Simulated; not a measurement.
# InSbAs4Y4, r2SCAN: a self-consistent calculation at fixed positions

Program: an electronic-structure code (development build), plane waves with its own PAW datasets. The cell is a stack of two films. It was generated, and needn't be a real material.

## Input

Lengths are in Å, energies in eV and positions fractional. Keys for the starting density, mixing and convergence are left out.

```yaml
crystal:
  lattice:
    - [4.292389, -0.045247, -0.055609]
    - [2.18538, -3.787024, -0.029869]
    - [-0.214992, 0.009214, 16.642586]
  atoms:
    - { symbol: In, position: [0.725909, 0.422757, 0.100101] }
    - { symbol: Sb, position: [0.023128, 0.72633, 0.154217] }
    - { symbol: As, position: [0.314183, 0.450889, 0.385902] }
    - { symbol: As, position: [0.644276, 0.717687, 0.571961] }
    - { symbol: As, position: [0.013913, 0.054224, 0.758724] }
    - { symbol: As, position: [0.332861, 0.398395, 0.949447] }
    - { symbol: "Y", position: [0.725313, 0.763176, 0.317856] }
    - { symbol: "Y", position: [0.026254, 0.0652, 0.492361] }
    - { symbol: "Y", position: [0.403802, 0.374018, 0.672258] }
    - { symbol: "Y", position: [0.654969, 0.752594, 0.845692] }
kpoints:
  mp_grid: { grid: [5, 5, 1], shift: [0.5, 0.5, 0.5] }
magnetization:
  spin_polarized: false
scf:
  occupations: { method: fermi_dirac, width: 0.0295 }
  lower_state_search: "off"
hamiltonian:
  pseudopotentials: { kind: paw }
  xc: r2scan
basis:
  ecutwfc: 500
```

## Result

- Free energy: -47017.7594 eV per cell, -4701.7759 eV per atom (its zero depends on the PAW datasets)
- Energy extrapolated to zero smearing: -47017.7543 eV per cell
- Valence electrons: 132
- k-points at the start of the run: 13
- Spin: not polarised

Electrons near each atom are the smooth valence density's integral over a sphere (radii in Å: In 1.40, Sb 1.40, As 1.40, Y 1.40). The spheres may overlap, only waves up to 11 Å⁻¹ are summed, and the values aren't ionic charges.

| Atom | Electrons |
|---|---|
| In 1 | 11.59 |
| Sb 2 | 13.41 |
| As 3 | 14.42 |
| As 4 | 14.34 |
| As 5 | 14.36 |
| As 6 | 13.92 |
| Y 7 | 8.96 |
| Y 8 | 8.87 |
| Y 9 | 8.86 |
| Y 10 | 8.79 |

Long-wave Fourier components of the smooth valence density, as its integral over the cell times exp(-iG·r), in electrons:

| h k l | d, Å | Re | Im |
|---|---|---|---|
| 0 0 1 | 16.638 | -4.96 | 4.55 |
| 0 0 2 | 8.319 | 1.16 | -2.11 |
| 0 0 3 | 5.546 | -5.70 | -11.2 |
| 0 0 4 | 4.160 | -17.0 | -1.37 |
| 0 1 0 | 3.764 | -19.0 | 9.20 |
| 1 1 0 | 3.762 | 2.76 | 11.6 |
| 1 0 0 | 3.695 | -0.34 | 1.71 |
| 1 1 -1 | 3.687 | -10.7 | 3.49 |
| 0 1 -1 | 3.672 | -18.0 | -21.3 |
| 0 1 1 | 3.671 | 0.54 | 9.33 |
| 1 1 1 | 3.651 | 16.9 | 13.8 |
| 1 0 -1 | 3.623 | 2.69 | 4.86 |
| 1 0 1 | 3.590 | 5.82 | -5.47 |
| 1 1 -2 | 3.458 | 8.55 | 6.13 |

This state isn't known to be the ground state.
